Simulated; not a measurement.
# C2Cl8Se2, PBE: a self-consistent calculation at fixed positions

Program: an electronic-structure code (development build), plane waves with its own PAW datasets. The cell is a known structure type with other elements put in, then strained and with its atoms displaced. It was generated, and needn't be a real material.

## Input

Lengths are in Å, energies in eV and positions fractional. Keys for the starting density, mixing and convergence are left out.

```yaml
crystal:
  lattice:
    - [8.13772, -0.007642, 0.024615]
    - [-2.174822, 5.660755, -0.04621]
    - [-1.660919, -0.186108, 6.66122]
  atoms:
    - { symbol: C, position: [0.782749, 0.134364, 0.255145] }
    - { symbol: C, position: [0.218669, 0.868605, 0.756091] }
    - { symbol: Cl, position: [0.525494, 0.079031, 0.265811] }
    - { symbol: Cl, position: [0.475138, 0.914784, 0.738268] }
    - { symbol: Cl, position: [0.076938, 0.110144, 0.343604] }
    - { symbol: Cl, position: [0.918649, 0.876231, 0.645422] }
    - { symbol: Se, position: [0.704158, 0.305229, 0.974273] }
    - { symbol: Se, position: [0.294779, 0.690432, 0.03148] }
    - { symbol: Cl, position: [0.708697, 0.444869, 0.442131] }
    - { symbol: Cl, position: [0.283699, 0.549324, 0.548708] }
    - { symbol: Cl, position: [0.891192, 0.743826, 0.149334] }
    - { symbol: Cl, position: [0.098951, 0.248271, 0.836855] }
kpoints:
  mp_grid: { grid: [3, 3, 3], shift: [0.0, 0.0, 0.0] }
magnetization:
  spin_polarized: false
scf:
  occupations: { method: fermi_dirac }
  lower_state_search: "off"
hamiltonian:
  pseudopotentials: { kind: paw }
  xc: pbe
basis:
  ecutwfc: 420
```

## Result

- Free energy: -20062.7575 eV per cell, -1671.8965 eV per atom (its zero depends on the PAW datasets)
- Energy extrapolated to zero smearing: -20062.5792 eV per cell
- Valence electrons: 96
- k-points at the start of the run: 14
- Spin: not polarised

Electrons near each atom are the smooth valence density's integral over a sphere (radii in Å: C 1.06, Cl 1.28, Se 1.40). The spheres may overlap, only waves up to 11 Å⁻¹ are summed, and the values aren't ionic charges.

| Atom | Electrons |
|---|---|
| C 1 | 3.14 |
| C 2 | 3.13 |
| Cl 3 | 6.15 |
| Cl 4 | 6.12 |
| Cl 5 | 6.02 |
| Cl 6 | 6.01 |
| Se 7 | 14.65 |
| Se 8 | 14.65 |
| Cl 9 | 6.02 |
| Cl 10 | 6.01 |
| Cl 11 | 6.01 |
| Cl 12 | 6.00 |

Long-wave Fourier components of the smooth valence density, as its integral over the cell times exp(-iG·r), in electrons:

| h k l | d, Å | Re | Im |
|---|---|---|---|
| 1 0 0 | 7.380 | -1.05 | 0.36 |
| 0 0 1 | 6.665 | 15.7 | -0.77 |
| 0 1 0 | 5.655 | 1.81 | 0.18 |
| 1 0 -1 | 5.653 | -13.4 | -0.21 |
| 1 -1 0 | 5.547 | -19.8 | 0.16 |
| 1 -1 -1 | 4.598 | -17.1 | -0.42 |
| 1 0 1 | 4.452 | 2.40 | 0.47 |
| 0 1 -1 | 4.389 | -2.17 | -0.13 |
| 0 1 1 | 4.239 | -7.97 | 0.35 |
| 1 -1 1 | 3.993 | -23.8 | 0.17 |
| 1 1 0 | 3.870 | 24.4 | 0.29 |
| 2 -1 0 | 3.768 | 49.0 | 0.10 |
| 2 0 0 | 3.690 | -17.6 | -0.21 |
| 2 -1 -1 | 3.635 | 11.1 | 0.39 |

This state isn't known to be the ground state.
